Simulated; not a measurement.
# La2S2F2, PBE: a self-consistent calculation at fixed positions

Program: an electronic-structure code (development build), plane waves with its own PAW datasets. The cell is a slab in vacuum. It was generated, and needn't be a real material.

## Input

Lengths are in Å, energies in eV and positions fractional. Keys for the starting density, mixing and convergence are left out.

```yaml
crystal:
  lattice:
    - [8.168278, 0.0, 0.0]
    - [0.265674, 4.024521, 0.0]
    - [0.0, 0.0, 15.786169]
  atoms:
    - { symbol: La, position: [0.205405, 0.239553, 0.029097] }
    - { symbol: La, position: [0.736637, 0.740479, 0.031864] }
    - { symbol: S, position: [0.503883, 0.253045, 0.12482] }
    - { symbol: S, position: [0.163581, 0.771528, 0.171888] }
    - { symbol: F, position: [0.888261, 0.252666, 0.091848] }
    - { symbol: F, position: [0.769472, 0.755184, 0.205827] }
kpoints:
  mp_grid: { grid: [3, 5, 1], shift: [0.0, 0.5, 0.0] }
magnetization:
  spin_polarized: false
scf:
  occupations: { method: fermi_dirac }
  lower_state_search: "off"
hamiltonian:
  pseudopotentials: { kind: paw }
  xc: pbe
basis:
  ecutwfc: 420
```

## Result

- Free energy: -15922.6956 eV per cell, -2653.7826 eV per atom (its zero depends on the PAW datasets)
- Energy extrapolated to zero smearing: -15922.5864 eV per cell
- Valence electrons: 48
- k-points at the start of the run: 8
- Spin: not polarised

Electrons near each atom are the smooth valence density's integral over a sphere (radii in Å: La 1.40, S 1.32, F 0.96). The spheres may overlap, only waves up to 11 Å⁻¹ are summed, and the values aren't ionic charges.

| Atom | Electrons |
|---|---|
| La 1 | 8.12 |
| La 2 | 8.04 |
| S 3 | 5.04 |
| S 4 | 4.93 |
| F 5 | 6.63 |
| F 6 | 6.51 |

Long-wave Fourier components of the smooth valence density, as the integral over the cell of the density times exp(-iG·r), in electrons:

| h k l | d, Å | Re | Im |
|---|---|---|---|
| 0 0 1 | 15.786 | 34.9 | -24.1 |
| 1 0 0 | 8.150 | 5.25 | 7.11 |
| 0 0 2 | 7.893 | 10.6 | -26.7 |
| 1 0 1 | 7.242 | 9.13 | 1.11 |
| 1 0 -1 | 7.242 | -1.55 | 6.21 |
| 1 0 2 | 5.670 | 5.64 | -4.36 |
| 1 0 -2 | 5.670 | -3.05 | 1.01 |
| 0 0 3 | 5.262 | -1.30 | -13.3 |
| 1 0 3 | 4.421 | 0.78 | -3.43 |
| 1 0 -3 | 4.421 | 0.06 | -0.38 |
| 2 0 0 | 4.075 | -13.8 | -0.11 |
| 0 1 0 | 4.024 | 0.55 | -0.10 |
| 0 0 4 | 3.946 | 1.76 | -4.13 |
| 2 0 1 | 3.946 | -8.24 | 6.04 |

This state isn't known to be the ground state.
